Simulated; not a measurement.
# O2Bi2F2Ca2, r2SCAN: a self-consistent calculation at fixed positions

Program: an electronic-structure code (development build), plane waves with its own PAW datasets. The cell is disordered. It was generated, and needn't be a real material.

## Input

Lengths are in Å, energies in eV and positions fractional. Keys for the starting density, mixing and convergence are left out.

```yaml
crystal:
  lattice:
    - [5.62243, 0.255551, 1.009312]
    - [-0.017264, 6.071061, 0.47558]
    - [-0.687308, -0.089905, 5.596598]
  atoms:
    - { symbol: O, position: [0.083706, 0.705393, 0.676622] }
    - { symbol: O, position: [0.747127, 0.287962, 0.196202] }
    - { symbol: Bi, position: [0.353765, 0.099338, 0.374191] }
    - { symbol: Bi, position: [0.115842, 0.276698, 0.878557] }
    - { symbol: F, position: [0.852615, 0.978792, 0.719179] }
    - { symbol: F, position: [0.284072, 0.873186, 0.895669] }
    - { symbol: Ca, position: [0.883413, 0.822199, 0.199496] }
    - { symbol: Ca, position: [0.608908, 0.55712, 0.726206] }
kpoints:
  mp_grid: { grid: [3, 3, 3], shift: [0.0, 0.0, 0.0] }
magnetization:
  spin_polarized: false
scf:
  occupations: { method: fermi_dirac }
  lower_state_search: "off"
hamiltonian:
  pseudopotentials: { kind: paw }
  xc: r2scan
basis:
  ecutwfc: 500
```

## Result

- Free energy: -31218.9830 eV per cell, -3902.3729 eV per atom (its zero depends on the PAW datasets)
- Energy extrapolated to zero smearing: -31218.9269 eV per cell
- Valence electrons: 76
- k-points at the start of the run: 14
- Spin: not polarised

Electrons near each atom are the smooth valence density's integral over a sphere (radii in Å: O 0.95, Bi 1.40, F 0.96, Ca 1.40). The spheres may overlap, only waves up to 11 Å⁻¹ are summed, and the values aren't ionic charges.

| Atom | Electrons |
|---|---|
| O 1 | 5.36 |
| O 2 | 5.39 |
| Bi 3 | 12.66 |
| Bi 4 | 12.60 |
| F 5 | 6.63 |
| F 6 | 6.65 |
| Ca 7 | 8.18 |
| Ca 8 | 8.18 |

Long-wave Fourier components of the smooth valence density, as its integral over the cell times exp(-iG·r), in electrons:

| h k l | d, Å | Re | Im |
|---|---|---|---|
| 0 1 0 | 6.070 | 12.4 | -3.89 |
| 1 0 0 | 5.702 | 8.79 | -5.83 |
| 0 0 1 | 5.621 | 4.72 | 10.3 |
| 1 1 0 | 4.269 | -3.69 | -4.60 |
| 0 1 1 | 4.251 | -9.53 | -10.1 |
| 1 0 1 | 4.110 | 13.4 | 5.49 |
| 1 -1 0 | 4.051 | 7.76 | -9.93 |
| 0 1 -1 | 4.008 | 4.21 | 5.43 |
| 1 0 -1 | 3.904 | 3.03 | -7.84 |
| 1 1 1 | 3.539 | 8.77 | 0.23 |
| 1 -1 -1 | 3.291 | 11.4 | 2.69 |
| 1 -1 1 | 3.282 | -12.0 | 14.4 |
| 1 1 -1 | 3.276 | -1.96 | -13.7 |
| 0 2 0 | 3.035 | -6.86 | 2.61 |

This state isn't known to be the ground state.
